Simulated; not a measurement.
# Ni2Cr4O8, PBE: a self-consistent calculation at fixed positions

Program: an electronic-structure code (development build), plane waves with its own PAW datasets. The cell is a slab in vacuum. It was generated, and needn't be a real material.

## Input

Lengths are in Å, energies in eV and positions fractional. Keys for the starting density, mixing and convergence are left out.

```yaml
crystal:
  lattice:
    - [5.92279, 0.0, 0.0]
    - [-0.027651, 5.84666, 0.0]
    - [0.0, 0.0, 16.645048]
  atoms:
    - { symbol: Ni, position: [0.176454, 0.582098, 0.094634] }
    - { symbol: Ni, position: [0.188514, 0.09822, 0.223687] }
    - { symbol: Cr, position: [0.417355, 0.061212, 0.029447] }
    - { symbol: Cr, position: [0.912918, 0.061722, 0.038558] }
    - { symbol: Cr, position: [0.685776, 0.306938, 0.172298] }
    - { symbol: Cr, position: [0.68312, 0.834899, 0.160209] }
    - { symbol: O, position: [0.180282, 0.270308, 0.028671] }
    - { symbol: O, position: [0.663736, 0.29125, 0.039851] }
    - { symbol: O, position: [0.452878, 0.590871, 0.163624] }
    - { symbol: O, position: [0.447615, 0.081328, 0.157896] }
    - { symbol: O, position: [0.19862, 0.82691, 0.029194] }
    - { symbol: O, position: [0.652434, 0.853537, 0.031278] }
    - { symbol: O, position: [0.910403, 0.568889, 0.151561] }
    - { symbol: O, position: [0.874215, 0.042937, 0.155233] }
kpoints:
  mp_grid: { grid: [3, 3, 1], shift: [0.0, 0.5, 0.0] }
magnetization:
  spin_polarized: false
scf:
  occupations: { method: fermi_dirac }
  lower_state_search: "off"
hamiltonian:
  pseudopotentials: { kind: paw }
  xc: pbe
basis:
  ecutwfc: 420
```

## Result

- Free energy: -29720.2109 eV per cell, -2122.8722 eV per atom (its zero depends on the PAW datasets)
- Energy extrapolated to zero smearing: -29719.8392 eV per cell
- Valence electrons: 140
- k-points at the start of the run: 5
- Spin: not polarised

Electrons near each atom are the smooth valence density's integral over a sphere (radii in Å: Ni 1.38, Cr 1.40, O 0.95). The spheres may overlap, only waves up to 11 Å⁻¹ are summed, and the values aren't ionic charges.

| Atom | Electrons |
|---|---|
| Ni 1 | 18.02 |
| Ni 2 | 17.26 |
| Cr 3 | 14.23 |
| Cr 4 | 13.71 |
| Cr 5 | 13.59 |
| Cr 6 | 14.44 |
| O 7 | 5.61 |
| O 8 | 5.55 |
| O 9 | 5.56 |
| O 10 | 5.67 |
| O 11 | 5.64 |
| O 12 | 5.62 |
| O 13 | 5.60 |
| O 14 | 5.85 |

Long-wave Fourier components of the smooth valence density, as the integral over the cell of the density times exp(-iG·r), in electrons:

| h k l | d, Å | Re | Im |
|---|---|---|---|
| 0 0 1 | 16.645 | 94.8 | -81.7 |
| 0 0 2 | 8.322 | 13.2 | -85.5 |
| 1 0 0 | 5.923 | -0.44 | -4.82 |
| 0 1 0 | 5.847 | 27.6 | -11.8 |
| 1 0 1 | 5.580 | -1.39 | -1.97 |
| 1 0 -1 | 5.580 | -0.02 | -2.37 |
| 0 0 3 | 5.548 | -19.6 | -32.8 |
| 0 1 1 | 5.516 | 9.90 | -16.6 |
| 0 1 -1 | 5.516 | 24.8 | 8.00 |
| 1 0 2 | 4.825 | 5.75 | -2.74 |
| 1 0 -2 | 4.825 | -3.92 | -4.94 |
| 0 1 2 | 4.784 | 5.70 | -0.27 |
| 0 1 -2 | 4.784 | 4.61 | 7.85 |
| 1 -1 0 | 4.171 | -3.26 | 2.38 |

This state isn't known to be the ground state. Spin polarisation was switched off, and a magnetic state may lie much lower.
